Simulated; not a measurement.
# Cu4Ge2S6, PBE: a self-consistent calculation at fixed positions

Program: an electronic-structure code (development build), plane waves with its own PAW datasets. The cell is a known structure type with other elements put in, then strained and with its atoms displaced. It was generated, and needn't be a real material.

## Input

Lengths are in Å, energies in eV and positions fractional. Keys for the starting density, mixing and convergence are left out.

```yaml
crystal:
  lattice:
    - [6.629116, -0.006646, -0.027991]
    - [3.320381, -5.820931, 0.028618]
    - [2.131376, 0.044017, -6.381353]
  atoms:
    - { symbol: Cu, position: [0.945167, 0.156531, 0.522316], spin: 1.0 }
    - { symbol: Cu, position: [0.112818, 0.800494, 0.9833], spin: 1.0 }
    - { symbol: Cu, position: [0.224995, 0.482063, 0.467897], spin: 1.0 }
    - { symbol: Cu, position: [0.759946, 0.478802, 0.988513], spin: 1.0 }
    - { symbol: Ge, position: [0.635056, 0.853253, 0.491212], spin: 0.0 }
    - { symbol: Ge, position: [0.437865, 0.140845, 0.982226], spin: 0.0 }
    - { symbol: S, position: [0.251628, 0.164853, 0.370746], spin: 0.0 }
    - { symbol: S, position: [0.451512, 0.825808, 0.81028], spin: 0.0 }
    - { symbol: S, position: [0.68992, 0.472423, 0.360292], spin: 0.0 }
    - { symbol: S, position: [0.177907, 0.510015, 0.839009], spin: 0.0 }
    - { symbol: S, position: [0.952938, 0.832486, 0.379311], spin: 0.0 }
    - { symbol: S, position: [0.792302, 0.190731, 0.864671], spin: 0.0 }
kpoints:
  mp_grid: { grid: [3, 3, 3], shift: [0.5, 0.5, 0.0] }
magnetization:
  spin_polarized: true
scf:
  occupations: { method: fermi_dirac }
hamiltonian:
  pseudopotentials: { kind: paw }
  xc: pbe
basis:
  ecutwfc: 420
```

## Result

- Free energy: -40503.0818 eV per cell, -3375.2568 eV per atom (its zero depends on the PAW datasets)
- Energy extrapolated to zero smearing: -40503.0257 eV per cell
- Valence electrons: 140
- k-points at the start of the run: 14
- Spin: collinear, with every site's spin moment under 0.01 μB

Electrons near each atom are the smooth valence density's integral over a sphere (radii in Å: Cu 1.40, Ge 1.40, S 1.32). The spheres may overlap, only waves up to 11 Å⁻¹ are summed, and the values aren't ionic charges.

| Atom | Electrons |
|---|---|
| Cu 1 | 19.05 |
| Cu 2 | 18.69 |
| Cu 3 | 18.50 |
| Cu 4 | 18.51 |
| Ge 5 | 13.41 |
| Ge 6 | 12.72 |
| S 7 | 5.58 |
| S 8 | 5.45 |
| S 9 | 5.22 |
| S 10 | 5.40 |
| S 11 | 5.71 |
| S 12 | 5.51 |

Long-wave Fourier components of the smooth valence density, as its integral over the cell times exp(-iG·r), in electrons:

| h k l | d, Å | Re | Im |
|---|---|---|---|
| 0 0 1 | 6.372 | -2.15 | 4.50 |
| 0 1 0 | 5.817 | -5.33 | -2.70 |
| 1 1 0 | 5.541 | 4.15 | 1.37 |
| 1 0 0 | 5.510 | 15.6 | -0.74 |
| 1 0 1 | 4.931 | -10.2 | 2.48 |
| 1 1 1 | 4.905 | 13.1 | -0.55 |
| 0 1 -1 | 4.328 | -4.89 | 6.37 |
| 0 1 1 | 4.265 | -4.47 | 14.3 |
| 1 1 -1 | 3.705 | 6.17 | -10.9 |
| 1 0 -1 | 3.676 | -7.09 | 3.45 |
| 1 2 0 | 3.309 | -11.1 | 0.16 |
| 1 -1 0 | 3.290 | -7.28 | 1.17 |
| 2 1 1 | 3.261 | 6.95 | 4.78 |
| 0 0 2 | 3.186 | 72.6 | 26.3 |

This state isn't known to be the ground state.
